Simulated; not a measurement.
# TbNiSb, a composed functional: a self-consistent calculation at fixed positions

Program: an electronic-structure code (development build), plane waves with its own PAW datasets. The cell is a known structure type with other elements put in, at an estimated volume. It was generated, and needn't be a real material.

## Input

Lengths are in Å, energies in eV and positions fractional. Keys for the starting density, mixing and convergence are left out.

```yaml
crystal:
  lattice:
    - [0.0, 3.190616, 3.190616]
    - [3.190616, 0.0, 3.190616]
    - [3.190616, 3.190616, 0.0]
  atoms:
    - { symbol: Tb, position: [0.5, 0.5, 0.5] }
    - { symbol: Ni, position: [0.25, 0.25, 0.25] }
    - { symbol: Sb, position: [0.0, 0.0, 0.0] }
kpoints:
  mp_grid: { grid: [3, 3, 3], shift: [0, 0, 0] }
magnetization:
  spin_polarized: false
scf:
  occupations: { method: fermi_dirac, width: 0.1298 }
hamiltonian:
  pseudopotentials: { kind: paw }
  xc: { exchange: pbesol, correlation: pbesol, exx: { coeff: 0.082 } }
basis:
  ecutwfc: 420
```

## Result

The hybrid ran on the mesh above. Its free energy and density were then corrected to a 5×5×5 mesh, by adding the change that a PBEsol run showed between the two meshes.

- Free energy: -22066.8678 eV per cell, -7355.6226 eV per atom (its zero depends on the PAW datasets)
- Valence electrons: 52
- Spin: not polarised

Electrons near each atom are the smooth valence density's integral over a sphere (radii in Å: Tb 1.40, Ni 1.38, Sb 1.40). The spheres may overlap, only waves up to 11 Å⁻¹ are summed, and the values aren't ionic charges.

| Atom | Electrons |
|---|---|
| Tb 1 | 16.91 |
| Ni 2 | 17.73 |
| Sb 3 | 13.24 |

Long-wave Fourier components of the smooth valence density, as its integral over the cell times exp(-iG·r), in electrons:

| h k l | d, Å | Re | Im |
|---|---|---|---|
| 0 0 1 | 3.684 | -2.96 | -14.9 |
| 0 1 0 | 3.684 | -2.96 | -14.9 |
| 1 0 0 | 3.684 | -2.96 | -14.9 |
| 1 1 1 | 3.684 | -2.96 | 14.9 |
| 0 1 1 | 3.191 | 7.40 | 0.00 |
| 1 0 1 | 3.191 | 7.40 | 0.00 |
| 1 1 0 | 3.191 | 7.40 | 0.00 |
| 0 1 -1 | 2.256 | 27.1 | 0.00 |
| 1 0 -1 | 2.256 | 27.1 | 0.00 |
| 1 1 2 | 2.256 | 27.1 | 0.00 |
| 1 -1 0 | 2.256 | 27.1 | 0.00 |
| 1 2 1 | 2.256 | 27.1 | 0.00 |
| 2 1 1 | 2.256 | 27.1 | 0.00 |
| 0 1 2 | 1.924 | -1.73 | 10.1 |

A later search on this cell and these settings reached a state 21 meV per atom lower, so the state above isn't the ground state.
